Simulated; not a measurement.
# Rh4Pr2, PBE +U: a self-consistent calculation at fixed positions

Program: an electronic-structure code (development build), plane waves with its own PAW datasets. The cell is strained, with displaced atoms. It was generated, and needn't be a real material.

## Input

Lengths are in Å, energies in eV and positions fractional. Keys for the starting density, mixing and convergence are left out.

```yaml
crystal:
  lattice:
    - [-0.110981, 3.632823, 3.932619]
    - [3.752424, -0.02447, 3.846108]
    - [3.810897, 3.604785, -0.082942]
  atoms:
    - { symbol: Rh, position: [0.62759, 0.653446, 0.585611] }
    - { symbol: Rh, position: [0.119038, 0.590501, 0.613914] }
    - { symbol: Rh, position: [0.630634, 0.65851, 0.128381] }
    - { symbol: Rh, position: [0.655651, 0.092812, 0.617585] }
    - { symbol: Pr, position: [0.971165, 0.011764, 0.029254] }
    - { symbol: Pr, position: [0.267948, 0.240732, 0.255667] }
kpoints:
  mp_grid: { grid: [4, 4, 4], shift: [0.5, 0.5, 0.0] }
magnetization:
  spin_polarized: true
scf:
  occupations: { method: fermi_dirac }
hamiltonian:
  pseudopotentials: { kind: paw }
  xc: pbe
  hubbard:
    projectors: all-electron-ortho-atomic
    sites: [{ species: Pr, l: f, u_eff: 3.81 }]
basis:
  ecutwfc: 420
```

## Result

- Free energy: -39482.3268 eV per cell, -6580.3878 eV per atom (its zero depends on the PAW datasets)
- Energy extrapolated to zero smearing: -39482.2537 eV per cell
- Valence electrons: 94
- k-points at the start of the run: 32
- Spin: collinear
- Total spin moment of the cell: about 4.0 μB

Electrons near each atom are the smooth valence density's integral over a sphere (radii in Å: Rh 1.40, Pr 1.40). The spheres may overlap, only waves up to 11 Å⁻¹ are summed, and the values aren't ionic charges. The spin moments are the program's own, from other spheres that don't overlap.

| Atom | Electrons | Spin moment, μB |
|---|---|---|
| Rh 1 | 16.52 | -0.06 |
| Rh 2 | 16.39 | -0.05 |
| Rh 3 | 16.45 | -0.06 |
| Rh 4 | 16.45 | -0.06 |
| Pr 5 | 10.59 | 2.01 |
| Pr 6 | 10.59 | 1.99 |

Long-wave Fourier components of the smooth valence density, as its integral over the cell times exp(-iG·r), in electrons:

| h k l | d, Å | Re | Im |
|---|---|---|---|
| 1 0 0 | 4.463 | -8.98 | 14.9 |
| 0 0 1 | 4.417 | -14.6 | 5.19 |
| 0 1 0 | 4.338 | -6.30 | 13.3 |
| 1 1 1 | 4.299 | -8.59 | -11.1 |
| 1 1 0 | 3.928 | -9.04 | 1.48 |
| 0 1 1 | 3.834 | 4.02 | -2.27 |
| 1 0 1 | 3.631 | 0.50 | 1.41 |
| 1 0 -1 | 2.806 | 9.00 | -3.14 |
| 1 2 1 | 2.686 | 7.16 | -1.58 |
| 2 1 1 | 2.667 | 9.13 | -8.40 |
| 0 1 -1 | 2.666 | 8.44 | -1.29 |
| 1 -1 0 | 2.655 | 9.49 | 9.01 |
| 1 1 2 | 2.618 | 8.71 | 2.76 |
| 2 1 0 | 2.378 | 15.8 | 16.1 |

This state isn't known to be the ground state. An open f shell has many self-consistent states, and a run often ends in a higher one.
